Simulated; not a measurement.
# Na4O3Pt2, a composed functional: a self-consistent calculation at fixed positions

Program: an electronic-structure code (development build), plane waves with its own PAW datasets. The cell is a crystal's, with a point defect. It was generated, and needn't be a real material.

## Input

Lengths are in Å, energies in eV and positions fractional. Keys for the starting density, mixing and convergence are left out.

```yaml
crystal:
  lattice:
    - [-2.292308, 1.507444, 4.726549]
    - [4.575845, 0.010761, -0.007695]
    - [0.014641, 6.142968, -0.029821]
  atoms:
    - { symbol: Na, position: [0.647106, 0.336815, 0.843252] }
    - { symbol: Na, position: [0.663798, 0.334396, 0.332686] }
    - { symbol: Na, position: [0.37259, 0.66361, 0.694829] }
    - { symbol: Na, position: [0.351567, 0.692658, 0.148695] }
    - { symbol: O, position: [0.721701, 0.800935, 0.308826] }
    - { symbol: O, position: [0.281758, 0.120212, 0.182447] }
    - { symbol: O, position: [0.270436, 0.114704, 0.679162] }
    - { symbol: Pt, position: [0.962323, 0.028107, 0.051014] }
    - { symbol: Pt, position: [0.981052, 0.963983, 0.489355] }
kpoints:
  mp_grid: { grid: [4, 5, 3], shift: [0.5, 0.0, 0.0] }
magnetization:
  spin_polarized: false
scf:
  occupations: { method: fermi_dirac }
  lower_state_search: "off"
hamiltonian:
  pseudopotentials: { kind: paw }
  xc: { exchange: rpw86, correlation: lyp }
basis:
  ecutwfc: 420
```

## Result

- Free energy: -32879.5446 eV per cell, -3653.2827 eV per atom (its zero depends on the PAW datasets)
- Energy extrapolated to zero smearing: -32879.5200 eV per cell
- Valence electrons: 90
- k-points at the start of the run: 30
- Spin: not polarised

Electrons near each atom are the smooth valence density's integral over a sphere (radii in Å: Na 1.40, O 0.95, Pt 1.40). The spheres may overlap, only waves up to 11 Å⁻¹ are summed, and the values aren't ionic charges.

| Atom | Electrons |
|---|---|
| Na 1 | 8.40 |
| Na 2 | 8.65 |
| Na 3 | 8.42 |
| Na 4 | 8.51 |
| O 5 | 5.98 |
| O 6 | 5.73 |
| O 7 | 5.60 |
| Pt 8 | 17.56 |
| Pt 9 | 17.20 |

Long-wave Fourier components of the smooth valence density, as its integral over the cell times exp(-iG·r), in electrons:

| h k l | d, Å | Re | Im |
|---|---|---|---|
| 0 0 1 | 5.859 | -0.42 | -10.3 |
| 1 0 0 | 4.730 | 7.02 | 0.90 |
| 1 0 1 | 4.379 | 4.63 | -7.51 |
| 1 -1 0 | 4.125 | 23.8 | -2.26 |
| 0 1 0 | 4.114 | 21.8 | -0.95 |
| 0 1 1 | 3.605 | 1.42 | -12.3 |
| 1 -1 1 | 3.593 | -2.68 | -0.04 |
| 1 0 -1 | 3.236 | -7.81 | 2.84 |
| 1 -1 -1 | 3.189 | -6.23 | 11.0 |
| 0 1 -1 | 3.171 | -4.27 | 2.13 |
| 0 0 2 | 2.930 | -2.79 | -7.61 |
| 1 0 2 | 2.913 | 2.14 | 2.00 |
| 2 -1 1 | 2.627 | 7.14 | 5.27 |
| 1 1 1 | 2.626 | 3.84 | -1.81 |

This state isn't known to be the ground state.
